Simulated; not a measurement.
# Bi2Cl4Cu2S2, PBE: a self-consistent calculation at fixed positions

Program: an electronic-structure code (development build), plane waves with its own PAW datasets. The cell matches entry 1537244 of the Crystallography Open Database, at 1.048 times its volume per atom.

## Input

Lengths are in Å, energies in eV and positions fractional. Keys for the starting density, mixing and convergence are left out.

```yaml
crystal:
  lattice:
    - [4.031462, 0.0, 0.0]
    - [2.015731, -6.493609, 0.0]
    - [0.0, 0.0, -8.732295]
  atoms:
    - { symbol: Bi, position: [0.2997, 0.4006, 0.75] }
    - { symbol: Bi, position: [0.7003, 0.5994, 0.25] }
    - { symbol: Cl, position: [0.35239, 0.29522, 0.43825] }
    - { symbol: Cl, position: [0.64761, 0.70478, 0.93825] }
    - { symbol: Cl, position: [0.64761, 0.70478, 0.56175] }
    - { symbol: Cl, position: [0.35239, 0.29522, 0.06175] }
    - { symbol: Cu, position: [0.0, 0.0, 0.5] }
    - { symbol: Cu, position: [0.0, 0.0, 0.0] }
    - { symbol: S, position: [0.93727, 0.12546, 0.75] }
    - { symbol: S, position: [0.06273, 0.87454, 0.25] }
kpoints:
  mp_grid: { grid: [5, 3, 2], shift: [0.0, 0.0, 0.5] }
magnetization:
  spin_polarized: false
scf:
  occupations: { method: fermi_dirac }
  lower_state_search: "off"
hamiltonian:
  pseudopotentials: { kind: paw }
  xc: pbe
basis:
  ecutwfc: 420
```

## Result

- Free energy: -44171.3037 eV per cell, -4417.1304 eV per atom (its zero depends on the PAW datasets)
- Energy extrapolated to zero smearing: -44171.3004 eV per cell
- Valence electrons: 108
- k-points at the start of the run: 8
- Spin: not polarised

Electrons near each atom are the smooth valence density's integral over a sphere (radii in Å: Bi 1.40, Cl 1.28, Cu 1.40, S 1.32). The spheres may overlap, only waves up to 11 Å⁻¹ are summed, and the values aren't ionic charges.

| Atom | Electrons |
|---|---|
| Bi 1 | 12.56 |
| Bi 2 | 12.56 |
| Cl 3 | 6.17 |
| Cl 4 | 6.17 |
| Cl 5 | 6.17 |
| Cl 6 | 6.17 |
| Cu 7 | 18.28 |
| Cu 8 | 18.28 |
| S 9 | 5.34 |
| S 10 | 5.34 |

Long-wave Fourier components of the smooth valence density, as its integral over the cell times exp(-iG·r), in electrons:

| h k l | d, Å | Re | Im |
|---|---|---|---|
| 0 1 0 | 6.494 | 15.4 | 0.00 |
| 0 1 1 | 5.211 | 11.9 | 0.00 |
| 0 1 -1 | 5.211 | -11.9 | 0.00 |
| 0 0 2 | 4.366 | 18.4 | 0.00 |
| 1 0 0 | 3.850 | 21.6 | 0.00 |
| 1 1 0 | 3.850 | 21.6 | 0.00 |
| 0 1 2 | 3.623 | 38.0 | 0.00 |
| 0 1 -2 | 3.623 | 38.0 | 0.00 |
| 1 0 1 | 3.523 | 9.52 | 0.00 |
| 1 0 -1 | 3.523 | -9.52 | 0.00 |
| 1 1 1 | 3.523 | -9.52 | 0.00 |
| 1 1 -1 | 3.523 | 9.52 | 0.00 |
| 0 2 0 | 3.247 | 22.3 | 0.00 |
| 0 2 1 | 3.043 | -6.79 | 0.00 |

This state isn't known to be the ground state.
